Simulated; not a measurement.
# TmO, PBE: a self-consistent calculation at fixed positions

Program: an electronic-structure code (development build), plane waves with its own PAW datasets. The cell is a known structure type with other elements put in, then strained and with its atoms displaced. It was generated, and needn't be a real material.

## Input

Lengths are in Å, energies in eV and positions fractional. Keys for the starting density, mixing and convergence are left out.

```yaml
crystal:
  lattice:
    - [0.039381, 2.422052, 2.437758]
    - [2.410833, 0.087567, 2.389573]
    - [2.503034, 2.466068, -0.004634]
  atoms:
    - { symbol: Tm, position: [0.959836, 0.984591, 0.036803] }
    - { symbol: O, position: [0.481979, 0.539886, 0.491693] }
kpoints:
  mp_grid: { grid: [6, 7, 6], shift: [0.5, 0.5, 0.5] }
magnetization:
  spin_polarized: false
scf:
  occupations: { method: fermi_dirac }
  lower_state_search: "off"
hamiltonian:
  pseudopotentials: { kind: paw }
  xc: pbe
basis:
  ecutwfc: 420
```

## Result

- Free energy: -13482.0369 eV per cell, -6741.0184 eV per atom (its zero depends on the PAW datasets)
- Energy extrapolated to zero smearing: -13481.8741 eV per cell
- Valence electrons: 29
- k-points at the start of the run: 126
- Spin: not polarised

Electrons near each atom are the smooth valence density's integral over a sphere (radii in Å: Tm 1.40, O 0.95). The spheres may overlap, only waves up to 11 Å⁻¹ are summed, and the values aren't ionic charges.

| Atom | Electrons |
|---|---|
| Tm 1 | 21.08 |
| O 2 | 5.67 |

Long-wave Fourier components of the smooth valence density, as its integral over the cell times exp(-iG·r), in electrons:

| h k l | d, Å | Re | Im |
|---|---|---|---|
| 0 0 1 | 2.845 | 10.6 | -3.75 |
| 1 1 1 | 2.838 | 10.9 | 2.17 |
| 1 0 0 | 2.777 | 10.4 | 3.29 |
| 0 1 0 | 2.704 | 10.8 | 2.48 |
| 0 1 1 | 2.434 | 17.5 | -2.61 |
| 1 1 0 | 2.415 | 16.7 | 4.17 |
| 1 0 1 | 2.397 | 17.4 | 0.92 |
| 1 1 2 | 1.757 | 12.5 | -1.22 |
| 1 0 -1 | 1.734 | 11.2 | 4.75 |
| 2 1 1 | 1.718 | 11.5 | 3.61 |
| 1 2 1 | 1.696 | 11.6 | 1.29 |
| 0 1 -1 | 1.685 | 11.2 | 2.40 |
| 1 -1 0 | 1.663 | 11.4 | 2.25 |
| 0 1 2 | 1.494 | 5.88 | -2.64 |

This state isn't known to be the ground state.
